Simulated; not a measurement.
# SmBPd3, PBE: a self-consistent calculation at fixed positions

Program: an electronic-structure code (development build), plane waves with its own PAW datasets. The cell is strained, with displaced atoms. It was generated, and needn't be a real material.

## Input

Lengths are in Å, energies in eV and positions fractional. Keys for the starting density, mixing and convergence are left out.

```yaml
crystal:
  lattice:
    - [4.223, -0.022171, 0.012032]
    - [-0.022171, 4.221039, -0.03442]
    - [0.012032, -0.03442, 4.264716]
  atoms:
    - { symbol: Sm, position: [0.000158, 0.996229, 0.993126] }
    - { symbol: B, position: [0.506506, 0.501729, 0.501957] }
    - { symbol: Pd, position: [0.989859, 0.510962, 0.499981] }
    - { symbol: Pd, position: [0.502586, 0.991474, 0.500532] }
    - { symbol: Pd, position: [0.494651, 0.510167, 0.994386] }
kpoints:
  mp_grid: { grid: [4, 4, 4], shift: [0.0, 0.5, 0.0] }
magnetization:
  spin_polarized: false
scf:
  occupations: { method: fermi_dirac }
  lower_state_search: "off"
hamiltonian:
  pseudopotentials: { kind: paw }
  xc: pbe
basis:
  ecutwfc: 420
```

## Result

- Free energy: -29316.9558 eV per cell, -5863.3912 eV per atom (its zero depends on the PAW datasets)
- Energy extrapolated to zero smearing: -29316.5314 eV per cell
- Valence electrons: 73
- k-points at the start of the run: 32
- Spin: not polarised

Electrons near each atom are the smooth valence density's integral over a sphere (radii in Å: Sm 1.40, B 1.15, Pd 1.40). The spheres may overlap, only waves up to 11 Å⁻¹ are summed, and the values aren't ionic charges.

| Atom | Electrons |
|---|---|
| Sm 1 | 13.81 |
| B 2 | 3.25 |
| Pd 3 | 17.58 |
| Pd 4 | 17.58 |
| Pd 5 | 17.55 |

Long-wave Fourier components of the smooth valence density, as its integral over the cell times exp(-iG·r), in electrons:

| h k l | d, Å | Re | Im |
|---|---|---|---|
| 0 0 1 | 4.264 | -5.01 | 1.08 |
| 1 0 0 | 4.223 | -5.00 | 0.74 |
| 0 1 0 | 4.221 | -4.94 | 2.96 |
| 0 1 -1 | 3.024 | -1.59 | -0.48 |
| 1 0 1 | 3.009 | -1.61 | -1.50 |
| 1 -1 0 | 3.001 | -1.57 | 0.14 |
| 1 0 -1 | 2.992 | -1.64 | -1.30 |
| 0 1 1 | 2.976 | -1.69 | -0.50 |
| 1 1 0 | 2.970 | -1.66 | -0.61 |
| 1 -1 1 | 2.472 | 34.9 | 2.04 |
| 1 1 -1 | 2.446 | 34.7 | -0.38 |
| 1 -1 -1 | 2.436 | 34.4 | 0.77 |
| 1 1 1 | 2.428 | 34.4 | 0.85 |
| 0 0 2 | 2.132 | 30.5 | 0.99 |

This state isn't known to be the ground state.
